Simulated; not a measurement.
# V, PBE: a self-consistent calculation at fixed positions

Program: an electronic-structure code (development build), plane waves with its own PAW datasets. The system is an isolated atom, molecule or cluster in a periodic box.

## Input

Lengths are in Å, energies in eV and positions fractional. Keys for the starting density, mixing and convergence are left out.

```yaml
crystal:
  lattice:
    - [8.059569, 0.0, 0.0]
    - [0.0, 8.059569, 0.0]
    - [0.0, 0.0, 8.059569]
  atoms:
    - { symbol: V, position: [0.5, 0.5, 0.5], spin: 3.0 }
kpoints:
  mp_grid: { grid: [1, 1, 1], shift: [0.0, 0.0, 0.0] }
magnetization:
  spin_polarized: true
scf:
  occupations: { method: fermi_dirac, width: 0.0447 }
hamiltonian:
  pseudopotentials: { kind: paw }
  xc: pbe
basis:
  ecutwfc: 420
```

## Result

- Free energy: -2907.1479 eV per cell, -2907.1479 eV per atom (its zero depends on the PAW datasets)
- Energy extrapolated to zero smearing: -2907.1167 eV per cell
- Valence electrons: 13
- k-points at the start of the run: 1 (the crystal's symmetry wasn't imposed)
- Spin: collinear
- Total spin moment of the cell: about 5.0 μB

Electrons near each atom are the smooth valence density's integral over a sphere (radii in Å: V 1.40). The spheres may overlap, only waves up to 11 Å⁻¹ are summed, and the values aren't ionic charges. The spin moments are the program's own, from other spheres that don't overlap.

| Atom | Electrons | Spin moment, μB |
|---|---|---|
| V 1 | 11.67 | 4.95 |

Long-wave Fourier components of the smooth valence density, as its integral over the cell times exp(-iG·r), in electrons:

| h k l | d, Å | Re | Im |
|---|---|---|---|
| 0 0 1 | 8.060 | -12.0 | 0.00 |
| 0 1 0 | 8.060 | -12.0 | 0.00 |
| 1 0 0 | 8.060 | -12.0 | 0.00 |
| 0 1 1 | 5.699 | 11.2 | 0.00 |
| 0 1 -1 | 5.699 | 11.2 | 0.00 |
| 1 0 1 | 5.699 | 11.2 | 0.00 |
| 1 0 -1 | 5.699 | 11.2 | 0.00 |
| 1 1 0 | 5.699 | 11.2 | 0.00 |
| 1 -1 0 | 5.699 | 11.2 | 0.00 |
| 1 1 1 | 4.653 | -10.5 | 0.00 |
| 1 1 -1 | 4.653 | -10.5 | 0.00 |
| 1 -1 1 | 4.653 | -10.5 | 0.00 |
| 1 -1 -1 | 4.653 | -10.5 | 0.00 |
| 0 0 2 | 4.030 | 9.97 | 0.00 |

This state isn't known to be the ground state.
